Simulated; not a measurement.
# As2Na6, PBE: a self-consistent calculation at fixed positions

Program: an electronic-structure code (development build), plane waves with its own PAW datasets. The cell is a known structure type with other elements put in, at an estimated volume. It was generated, and needn't be a real material.

## Input

Lengths are in Å, energies in eV and positions fractional. Keys for the starting density, mixing and convergence are left out.

```yaml
crystal:
  lattice:
    - [5.067071, 0.0, 0.0]
    - [-2.533536, 4.388216, 0.0]
    - [0.0, 0.0, 8.950809]
  atoms:
    - { symbol: As, position: [0.3333, 0.6667, 0.25] }
    - { symbol: As, position: [0.6666, 0.3333, 0.75] }
    - { symbol: Na, position: [0.0, 0.0, 0.25] }
    - { symbol: Na, position: [0.0, 0.0, 0.75] }
    - { symbol: Na, position: [0.3333, 0.6667, 0.583] }
    - { symbol: Na, position: [0.6666, 0.3333, 0.083] }
    - { symbol: Na, position: [0.3333, 0.6667, 0.917] }
    - { symbol: Na, position: [0.6667, 0.3334, 0.417] }
kpoints:
  mp_grid: { grid: [4, 4, 2], shift: [0.0, 0.0, 0.5] }
magnetization:
  spin_polarized: false
scf:
  occupations: { method: fermi_dirac }
  lower_state_search: "off"
hamiltonian:
  pseudopotentials: { kind: paw }
  xc: pbe
basis:
  ecutwfc: 420
```

## Result

- Free energy: -18634.1189 eV per cell, -2329.2649 eV per atom (its zero depends on the PAW datasets)
- Energy extrapolated to zero smearing: -18634.1174 eV per cell
- Valence electrons: 84
- k-points at the start of the run: 16
- Spin: not polarised

Electrons near each atom are the smooth valence density's integral over a sphere (radii in Å: As 1.40, Na 1.40). The spheres may overlap, only waves up to 11 Å⁻¹ are summed, and the values aren't ionic charges.

| Atom | Electrons |
|---|---|
| As 1 | 13.97 |
| As 2 | 13.97 |
| Na 3 | 8.33 |
| Na 4 | 8.33 |
| Na 5 | 8.28 |
| Na 6 | 8.28 |
| Na 7 | 8.28 |
| Na 8 | 8.28 |

Long-wave Fourier components of the smooth valence density, as its integral over the cell times exp(-iG·r), in electrons:

| h k l | d, Å | Re | Im |
|---|---|---|---|
| 0 0 2 | 4.475 | -25.1 | 0.00 |
| 0 1 0 | 4.388 | -12.5 | 0.00 |
| 1 -1 0 | 4.388 | -12.5 | -0.01 |
| 1 0 0 | 4.388 | -12.5 | -0.01 |
| 0 1 1 | 3.940 | 7.94 | 0.00 |
| 0 1 -1 | 3.940 | -7.93 | 0.00 |
| 1 -1 1 | 3.940 | 7.93 | 0.00 |
| 1 -1 -1 | 3.940 | -7.93 | 0.00 |
| 1 0 1 | 3.940 | -7.93 | -0.01 |
| 1 0 -1 | 3.940 | 7.93 | 0.00 |
| 0 1 2 | 3.133 | -10.1 | 0.00 |
| 0 1 -2 | 3.133 | -10.1 | 0.00 |
| 1 -1 2 | 3.133 | -10.1 | 0.00 |
| 1 -1 -2 | 3.133 | -10.1 | 0.00 |

This state isn't known to be the ground state.
